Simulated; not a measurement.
# PbF6, BLYP: a self-consistent calculation at fixed positions

Program: an electronic-structure code (development build), plane waves with its own PAW datasets. The cell is a crystal's, with a point defect. It was generated, and needn't be a real material.

## Input

Lengths are in Å, energies in eV and positions fractional. Keys for the starting density, mixing and convergence are left out.

```yaml
crystal:
  lattice:
    - [2.635906, 4.632938, -0.075993]
    - [-2.827595, 4.74361, -0.024866]
    - [-2.809015, 1.566477, 4.669801]
  atoms:
    - { symbol: Pb, position: [0.498952, 0.99695, 0.495556] }
    - { symbol: F, position: [0.231566, 0.888764, 0.733406] }
    - { symbol: F, position: [0.906523, 0.495177, 0.750228] }
    - { symbol: F, position: [0.639382, 0.138447, 0.768185] }
    - { symbol: F, position: [0.753001, 0.145758, 0.240863] }
    - { symbol: F, position: [0.099088, 0.523133, 0.235949] }
    - { symbol: F, position: [0.366525, 0.85431, 0.235031] }
kpoints:
  mp_grid: { grid: [4, 5, 4], shift: [0.5, 0.0, 0.5] }
magnetization:
  spin_polarized: false
scf:
  occupations: { method: cold, width: 0.1391 }
  lower_state_search: "off"
hamiltonian:
  pseudopotentials: { kind: paw }
  xc: blyp
basis:
  ecutwfc: 420
```

## Result

- Free energy: -16789.4233 eV per cell, -2398.4890 eV per atom (its zero depends on the PAW datasets)
- Energy extrapolated to zero smearing: -16789.4321 eV per cell
- Valence electrons: 56
- k-points at the start of the run: 40
- Spin: not polarised

Electrons near each atom are the smooth valence density's integral over a sphere (radii in Å: Pb 1.40, F 0.96). The spheres may overlap, only waves up to 11 Å⁻¹ are summed, and the values aren't ionic charges.

| Atom | Electrons |
|---|---|
| Pb 1 | 11.88 |
| F 2 | 6.53 |
| F 3 | 6.51 |
| F 4 | 6.44 |
| F 5 | 6.50 |
| F 6 | 6.48 |
| F 7 | 6.47 |

Long-wave Fourier components of the smooth valence density, as its integral over the cell times exp(-iG·r), in electrons:

| h k l | d, Å | Re | Im |
|---|---|---|---|
| 0 0 1 | 4.660 | -8.45 | -0.28 |
| 0 1 1 | 4.551 | -8.08 | -0.09 |
| 1 1 0 | 4.472 | -7.56 | -0.12 |
| 1 0 0 | 4.363 | -6.71 | -0.07 |
| 0 1 0 | 3.948 | 12.9 | 0.15 |
| 1 0 -1 | 3.913 | 12.5 | -0.34 |
| 1 1 1 | 3.852 | 12.2 | 0.47 |
| 0 1 2 | 2.834 | 5.84 | 0.44 |
| 1 1 -1 | 2.832 | 3.56 | 1.93 |
| 1 2 1 | 2.760 | -5.36 | 1.15 |
| 1 0 1 | 2.754 | 3.05 | 1.67 |
| 1 -1 -1 | 2.730 | -7.48 | -0.75 |
| 2 1 0 | 2.664 | -10.7 | 0.64 |
| 1 0 -2 | 2.424 | -5.72 | 1.08 |

This state isn't known to be the ground state.
